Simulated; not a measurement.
# K2O2, r2SCAN: a self-consistent calculation at fixed positions

Program: an electronic-structure code (development build), plane waves with its own PAW datasets. The cell is a known structure type with other elements put in, then strained and with its atoms displaced. It was generated, and needn't be a real material.

## Input

Lengths are in Å, energies in eV and positions fractional. Keys for the starting density, mixing and convergence are left out.

```yaml
crystal:
  lattice:
    - [3.569918, -0.05349, 0.064917]
    - [-1.831282, 3.129498, -0.007509]
    - [0.148099, -2.01648, 6.628063]
  atoms:
    - { symbol: K, position: [0.016847, 0.01292, 0.003553] }
    - { symbol: O, position: [0.229507, 0.474855, 0.724488] }
    - { symbol: O, position: [0.772407, 0.538345, 0.270784] }
    - { symbol: K, position: [0.489526, 8.5e-05, 0.504664] }
kpoints:
  mp_grid: { grid: [6, 6, 3], shift: [0.5, 0.0, 0.0] }
magnetization:
  spin_polarized: false
scf:
  occupations: { method: fermi_dirac, width: 0.0112 }
  lower_state_search: "off"
hamiltonian:
  pseudopotentials: { kind: paw }
  xc: r2scan
basis:
  ecutwfc: 500
```

## Result

- Free energy: -4218.4581 eV per cell, -1054.6145 eV per atom (its zero depends on the PAW datasets)
- Energy extrapolated to zero smearing: -4218.4548 eV per cell
- Valence electrons: 30
- k-points at the start of the run: 54
- Spin: not polarised

Electrons near each atom are the smooth valence density's integral over a sphere (radii in Å: K 1.40, O 0.95). The spheres may overlap, only waves up to 11 Å⁻¹ are summed, and the values aren't ionic charges.

| Atom | Electrons |
|---|---|
| K 1 | 7.88 |
| O 2 | 5.39 |
| O 3 | 5.39 |
| K 4 | 7.97 |

Long-wave Fourier components of the smooth valence density, as the integral over the cell of the density times exp(-iG·r), in electrons:

| h k l | d, Å | Re | Im |
|---|---|---|---|
| 0 0 1 | 6.641 | -1.74 | 0.03 |
| 0 0 2 | 3.320 | 1.90 | -0.83 |
| 1 -1 0 | 3.084 | 0.59 | -0.45 |
| 0 1 -1 | 3.057 | -0.51 | -0.42 |
| 1 0 0 | 3.035 | 1.19 | -0.89 |
| 1 -1 1 | 3.009 | 1.25 | -0.50 |
| 0 1 0 | 2.975 | 1.36 | -0.05 |
| 1 0 -1 | 2.887 | 1.06 | 0.23 |
| 1 0 1 | 2.649 | 16.7 | -0.34 |
| 1 -1 -1 | 2.625 | 16.7 | 0.57 |
| 0 1 -2 | 2.613 | 16.8 | -0.48 |
| 1 -1 2 | 2.491 | 1.67 | -0.21 |
| 0 1 1 | 2.467 | 2.51 | -0.37 |
| 1 0 -2 | 2.378 | 1.14 | -0.76 |

This state isn't known to be the ground state.
